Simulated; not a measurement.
# Gd2Cs2Cd2Se6, a composed functional: a self-consistent calculation at fixed positions

Program: an electronic-structure code (development build), plane waves with its own PAW datasets. The cell is a slab in vacuum. It was generated, and needn't be a real material.

## Input

Lengths are in Å, energies in eV and positions fractional. Keys for the starting density, mixing and convergence are left out.

```yaml
crystal:
  lattice:
    - [11.107579, 0.0, 0.0]
    - [-0.099053, 4.397781, 0.0]
    - [0.0, 0.0, 22.97613858]
  atoms:
    - { symbol: Gd, position: [0.99509, 0.67872, 0.55202884] }
    - { symbol: Gd, position: [0.515431, 0.653042, 0.54567537] }
    - { symbol: Cs, position: [0.757135, 0.168391, 0.38435869] }
    - { symbol: Cs, position: [0.261962, 0.660989, 0.36994902] }
    - { symbol: Cd, position: [0.76206, 0.19729, 0.57437609] }
    - { symbol: Cd, position: [0.250668, 0.220686, 0.51445329] }
    - { symbol: Se, position: [0.951145, 0.178882, 0.63005098] }
    - { symbol: Se, position: [0.461321, 0.194703, 0.46346666] }
    - { symbol: Se, position: [0.05109, 0.155221, 0.46047294] }
    - { symbol: Se, position: [0.543673, 0.189698, 0.62681596] }
    - { symbol: Se, position: [0.742485, 0.705419, 0.50860627] }
    - { symbol: Se, position: [0.241567, 0.694744, 0.59072363] }
kpoints:
  mp_grid: { grid: [2, 4, 1], shift: [0.0, 0.0, 0.0] }
magnetization:
  spin_polarized: false
scf:
  occupations: { method: fermi_dirac, width: 0.1276 }
  lower_state_search: "off"
hamiltonian:
  pseudopotentials: { kind: paw }
  xc:
    exchange: { pbe: { weight: 1.0, kappa: 0.62, mu: 0.2616 } }
    correlation: pbe
efield:
  axis: 3
  dipole_correction: true
basis:
  ecutwfc: 420
```

## Result

- Free energy: -79628.0586 eV per cell, -6635.6715 eV per atom (its zero depends on the PAW datasets)
- Energy extrapolated to zero smearing: -79626.8951 eV per cell
- Valence electrons: 190
- k-points at the start of the run: 6
- Spin: not polarised

Electrons near each atom are the smooth valence density's integral over a sphere (radii in Å: Gd 1.40, Cs 1.40, Cd 1.40, Se 1.40). The spheres may overlap, only waves up to 11 Å⁻¹ are summed, and the values aren't ionic charges.

| Atom | Electrons |
|---|---|
| Gd 1 | 15.77 |
| Gd 2 | 15.84 |
| Cs 3 | 6.67 |
| Cs 4 | 6.67 |
| Cd 5 | 18.86 |
| Cd 6 | 18.77 |
| Se 7 | 15.02 |
| Se 8 | 15.04 |
| Se 9 | 15.01 |
| Se 10 | 14.92 |
| Se 11 | 15.16 |
| Se 12 | 14.92 |

Long-wave Fourier components of the smooth valence density, as its integral over the cell times exp(-iG·r), in electrons:

| h k l | d, Å | Re | Im |
|---|---|---|---|
| 0 0 1 | 22.976 | -166 | 34.3 |
| 0 0 2 | 11.488 | 107 | -55.0 |
| 1 0 0 | 11.105 | 0.80 | 2.35 |
| 1 0 1 | 9.998 | -9.15 | 1.12 |
| 1 0 -1 | 9.998 | 8.76 | -2.48 |
| 1 0 2 | 7.984 | 12.0 | -5.99 |
| 1 0 -2 | 7.984 | -14.6 | -0.85 |
| 0 0 3 | 7.659 | -43.8 | 55.2 |
| 1 0 3 | 6.305 | -8.92 | 9.77 |
| 1 0 -3 | 6.305 | 15.0 | 5.61 |
| 0 0 4 | 5.744 | 1.61 | -38.3 |
| 2 0 0 | 5.552 | 1.89 | -1.67 |
| 2 0 1 | 5.397 | -0.23 | 13.2 |
| 2 0 -1 | 5.397 | -0.16 | -8.51 |

This state isn't known to be the ground state.
